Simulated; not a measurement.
# SeSc, PBE: a self-consistent calculation at fixed positions

Program: an electronic-structure code (development build), plane waves with its own PAW datasets. The cell matches entry 1537916 of the Crystallography Open Database, at 1.036 times its volume per atom.

## Input

Lengths are in Å, energies in eV and positions fractional. Keys for the starting density, mixing and convergence are left out.

```yaml
crystal:
  lattice:
    - [0.0, 2.750296, 2.750296]
    - [2.750296, 0.0, 2.750296]
    - [2.750296, 2.750296, 0.0]
  atoms:
    - { symbol: Se, position: [0.5, 0.5, 0.5] }
    - { symbol: Sc, position: [0.0, 0.0, 0.0] }
kpoints:
  mp_grid: { grid: [6, 6, 6], shift: [0.0, 0.0, 0.0] }
magnetization:
  spin_polarized: false
scf:
  occupations: { method: fermi_dirac }
  lower_state_search: "off"
hamiltonian:
  pseudopotentials: { kind: paw }
  xc: pbe
basis:
  ecutwfc: 420
```

## Result

- Free energy: -7608.1041 eV per cell, -3804.0520 eV per atom (its zero depends on the PAW datasets)
- Energy extrapolated to zero smearing: -7608.0839 eV per cell
- Valence electrons: 27
- k-points at the start of the run: 16
- Spin: not polarised

Electrons near each atom are the smooth valence density's integral over a sphere (radii in Å: Se 1.40, Sc 1.40). The spheres may overlap, only waves up to 11 Å⁻¹ are summed, and the values aren't ionic charges.

| Atom | Electrons |
|---|---|
| Se 1 | 15.24 |
| Sc 2 | 9.54 |

Long-wave Fourier components of the smooth valence density, as its integral over the cell times exp(-iG·r), in electrons:

| h k l | d, Å | Re | Im |
|---|---|---|---|
| 1 1 1 | 3.176 | -4.70 | 0.00 |
| 0 0 1 | 3.176 | -4.70 | 0.00 |
| 0 1 0 | 3.176 | -4.70 | 0.00 |
| 1 0 0 | 3.176 | -4.70 | 0.00 |
| 0 1 1 | 2.750 | 16.1 | 0.00 |
| 1 0 1 | 2.750 | 16.1 | 0.00 |
| 1 1 0 | 2.750 | 16.1 | 0.00 |
| 1 2 1 | 1.945 | 11.5 | 0.00 |
| 2 1 1 | 1.945 | 11.5 | 0.00 |
| 0 1 -1 | 1.945 | 11.5 | 0.00 |
| 1 0 -1 | 1.945 | 11.5 | 0.00 |
| 1 1 2 | 1.945 | 11.5 | 0.00 |
| 1 -1 0 | 1.945 | 11.5 | 0.00 |
| 0 1 2 | 1.659 | -3.29 | 0.00 |

This state isn't known to be the ground state.
